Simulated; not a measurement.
# SnDy2CoO5, PBE: a self-consistent calculation at fixed positions

Program: an electronic-structure code (development build), plane waves with its own PAW datasets. The cell is a known structure type with other elements put in, then strained and with its atoms displaced. It was generated, and needn't be a real material.

## Input

Lengths are in Å, energies in eV and positions fractional. Keys for the starting density, mixing and convergence are left out.

```yaml
crystal:
  lattice:
    - [0.016009, 5.739704, -0.009853]
    - [3.68255, 0.010368, 0.013118]
    - [1.829168, 2.88482, -5.654233]
  atoms:
    - { symbol: Sn, position: [0.002544, 0.994286, 0.999188] }
    - { symbol: Dy, position: [0.690298, 0.17458, 0.605961] }
    - { symbol: Dy, position: [0.288885, 0.801708, 0.406885] }
    - { symbol: Co, position: [0.511875, 0.529201, 0.984545] }
    - { symbol: O, position: [0.503352, 0.991841, 0.013259] }
    - { symbol: O, position: [0.123658, 0.368215, 0.277064] }
    - { symbol: O, position: [0.590004, 0.365134, 0.286811] }
    - { symbol: O, position: [0.881832, 0.648548, 0.707435] }
    - { symbol: O, position: [0.411329, 0.670852, 0.696344] }
kpoints:
  mp_grid: { grid: [4, 5, 3], shift: [0.0, 0.0, 0.0] }
magnetization:
  spin_polarized: false
scf:
  occupations: { method: fermi_dirac }
  lower_state_search: "off"
hamiltonian:
  pseudopotentials: { kind: paw }
  xc: pbe
basis:
  ecutwfc: 420
```

## Result

- Free energy: -35196.3783 eV per cell, -3910.7087 eV per atom (its zero depends on the PAW datasets)
- Energy extrapolated to zero smearing: -35195.6210 eV per cell
- Valence electrons: 101
- k-points at the start of the run: 31
- Spin: not polarised

Electrons near each atom are the smooth valence density's integral over a sphere (radii in Å: Sn 1.40, Dy 1.40, Co 1.39, O 0.95). The spheres may overlap, only waves up to 11 Å⁻¹ are summed, and the values aren't ionic charges.

| Atom | Electrons |
|---|---|
| Sn 1 | 11.84 |
| Dy 2 | 18.09 |
| Dy 3 | 18.10 |
| Co 4 | 17.42 |
| O 5 | 5.79 |
| O 6 | 5.60 |
| O 7 | 5.60 |
| O 8 | 5.64 |
| O 9 | 5.64 |

Long-wave Fourier components of the smooth valence density, as its integral over the cell times exp(-iG·r), in electrons:

| h k l | d, Å | Re | Im |
|---|---|---|---|
| 0 0 1 | 5.656 | -0.85 | 1.89 |
| 1 0 1 | 5.126 | -20.6 | -0.03 |
| 1 0 0 | 5.111 | -20.8 | 0.31 |
| 0 1 0 | 3.509 | -0.23 | 4.80 |
| 0 1 1 | 3.494 | -5.34 | 1.98 |
| 1 0 2 | 3.156 | 13.0 | -0.93 |
| 1 0 -1 | 3.146 | 14.4 | 3.78 |
| 1 1 1 | 3.107 | -7.62 | -4.25 |
| 1 -1 0 | 3.091 | -8.48 | 1.60 |
| 2 0 1 | 2.870 | 31.5 | 0.32 |
| 0 0 2 | 2.828 | 16.3 | -0.43 |
| 1 1 0 | 2.728 | 31.8 | -0.88 |
| 1 -1 1 | 2.722 | 32.6 | 1.25 |
| 1 1 2 | 2.719 | 35.0 | 1.55 |

This state isn't known to be the ground state.
